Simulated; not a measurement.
# Sb2Ho5FeLa, PBE: a self-consistent calculation at fixed positions

Program: an electronic-structure code (development build), plane waves with its own PAW datasets. The cell is a crystal's, with a point defect. It was generated, and needn't be a real material.

## Input

Lengths are in Å, energies in eV and positions fractional. Keys for the starting density, mixing and convergence are left out.

```yaml
crystal:
  lattice:
    - [8.43466, -0.00343, 0.172058]
    - [-4.220301, 7.26254, -0.188358]
    - [0.088104, -0.060505, 4.284568]
  atoms:
    - { symbol: Sb, position: [0.322685, 0.665632, 0.994055] }
    - { symbol: Sb, position: [0.667819, 0.326008, 0.00034] }
    - { symbol: Ho, position: [0.597664, 0.011777, 0.517787] }
    - { symbol: Ho, position: [0.400426, 0.402177, 0.471128] }
    - { symbol: Ho, position: [0.983931, 0.594281, 0.493893] }
    - { symbol: Fe, position: [0.991455, 0.000717, 0.492601] }
    - { symbol: La, position: [0.223777, 0.998445, 0.013243] }
    - { symbol: Ho, position: [0.770632, 0.752548, 0.988897] }
    - { symbol: Ho, position: [0.999464, 0.238087, 0.003126] }
kpoints:
  mp_grid: { grid: [3, 3, 4], shift: [0.5, 0.0, 0.0] }
magnetization:
  spin_polarized: false
scf:
  occupations: { method: fermi_dirac }
  lower_state_search: "off"
hamiltonian:
  pseudopotentials: { kind: paw }
  xc: pbe
basis:
  ecutwfc: 420
```

## Result

- Free energy: -80289.0865 eV per cell, -8921.0096 eV per atom (its zero depends on the PAW datasets)
- Energy extrapolated to zero smearing: -80287.3377 eV per cell
- Valence electrons: 162
- k-points at the start of the run: 19
- Spin: not polarised

Electrons near each atom are the smooth valence density's integral over a sphere (radii in Å: Sb 1.40, Ho 1.40, Fe 1.40, La 1.40). The spheres may overlap, only waves up to 11 Å⁻¹ are summed, and the values aren't ionic charges.

| Atom | Electrons |
|---|---|
| Sb 1 | 13.18 |
| Sb 2 | 13.25 |
| Ho 3 | 18.90 |
| Ho 4 | 18.90 |
| Ho 5 | 18.92 |
| Fe 6 | 15.53 |
| La 7 | 8.35 |
| Ho 8 | 18.99 |
| Ho 9 | 18.98 |

Long-wave Fourier components of the smooth valence density, as its integral over the cell times exp(-iG·r), in electrons:

| h k l | d, Å | Re | Im |
|---|---|---|---|
| 1 0 0 | 7.290 | 13.5 | 12.3 |
| 1 -1 0 | 7.289 | 10.0 | 6.62 |
| 0 1 0 | 7.259 | 0.42 | -2.03 |
| 0 0 1 | 4.281 | -0.52 | -1.71 |
| 2 -1 0 | 4.215 | 17.0 | -3.91 |
| 1 1 0 | 4.197 | 0.44 | 15.3 |
| 1 -2 0 | 4.197 | -4.38 | 12.5 |
| 1 -1 1 | 3.774 | 1.20 | 5.56 |
| 0 1 -1 | 3.733 | -3.27 | -2.12 |
| 1 0 1 | 3.726 | 1.54 | 6.68 |
| 1 0 -1 | 3.658 | 8.78 | 8.17 |
| 2 0 0 | 3.645 | 21.3 | 6.13 |
| 2 -2 0 | 3.645 | 24.3 | 0.37 |
| 0 1 1 | 3.643 | -9.00 | 4.33 |

This state isn't known to be the ground state.
